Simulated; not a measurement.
# Rh3SiGd, a composed functional: a self-consistent calculation at fixed positions

Program: an electronic-structure code (development build), plane waves with its own PAW datasets. The cell is a known structure type with other elements put in, at an estimated volume. It was generated, and needn't be a real material.

## Input

Lengths are in Å, energies in eV and positions fractional. Keys for the starting density, mixing and convergence are left out.

```yaml
crystal:
  lattice:
    - [4.310602, 0.0, 0.0]
    - [0.0, 4.310602, 0.0]
    - [0.0, 0.0, 4.310602]
  atoms:
    - { symbol: Rh, position: [0.0, 0.5, 0.5] }
    - { symbol: Rh, position: [0.5, 0.0, 0.5] }
    - { symbol: Rh, position: [0.5, 0.5, 0.0] }
    - { symbol: Si, position: [0.5, 0.5, 0.5] }
    - { symbol: Gd, position: [0.0, 0.0, 0.0] }
kpoints:
  mp_grid: { grid: [4, 4, 4], shift: [0.0, 0.0, 0.0] }
magnetization:
  spin_polarized: false
scf:
  occupations: { method: fermi_dirac }
  lower_state_search: "off"
hamiltonian:
  pseudopotentials: { kind: paw }
  xc: { exchange: { rpw86: 0.55, b88: 0.45 }, correlation: pbe }
basis:
  ecutwfc: 420
```

## Result

- Free energy: -29323.0077 eV per cell, -5864.6015 eV per atom (its zero depends on the PAW datasets)
- Energy extrapolated to zero smearing: -29322.5303 eV per cell
- Valence electrons: 73
- k-points at the start of the run: 10
- Spin: not polarised

Electrons near each atom are the smooth valence density's integral over a sphere (radii in Å: Rh 1.40, Si 1.40, Gd 1.40). The spheres may overlap, only waves up to 11 Å⁻¹ are summed, and the values aren't ionic charges.

| Atom | Electrons |
|---|---|
| Rh 1 | 16.62 |
| Rh 2 | 16.62 |
| Rh 3 | 16.62 |
| Si 4 | 5.64 |
| Gd 5 | 15.87 |

Long-wave Fourier components of the smooth valence density, as its integral over the cell times exp(-iG·r), in electrons:

| h k l | d, Å | Re | Im |
|---|---|---|---|
| 0 0 1 | 4.311 | -2.23 | 0.00 |
| 0 1 0 | 4.311 | -2.23 | 0.00 |
| 1 0 0 | 4.311 | -2.23 | 0.00 |
| 0 1 1 | 3.048 | 0.90 | 0.00 |
| 0 1 -1 | 3.048 | 0.90 | 0.00 |
| 1 0 1 | 3.048 | 0.90 | 0.00 |
| 1 0 -1 | 3.048 | 0.90 | 0.00 |
| 1 1 0 | 3.048 | 0.90 | 0.00 |
| 1 -1 0 | 3.048 | 0.90 | 0.00 |
| 1 1 1 | 2.489 | 35.0 | 0.00 |
| 1 1 -1 | 2.489 | 35.0 | 0.00 |
| 1 -1 1 | 2.489 | 35.0 | 0.00 |
| 1 -1 -1 | 2.489 | 35.0 | 0.00 |
| 0 0 2 | 2.155 | 29.9 | 0.00 |

A later search on this cell and these settings reached a state 7.0 meV per atom lower, so the state above isn't the ground state.
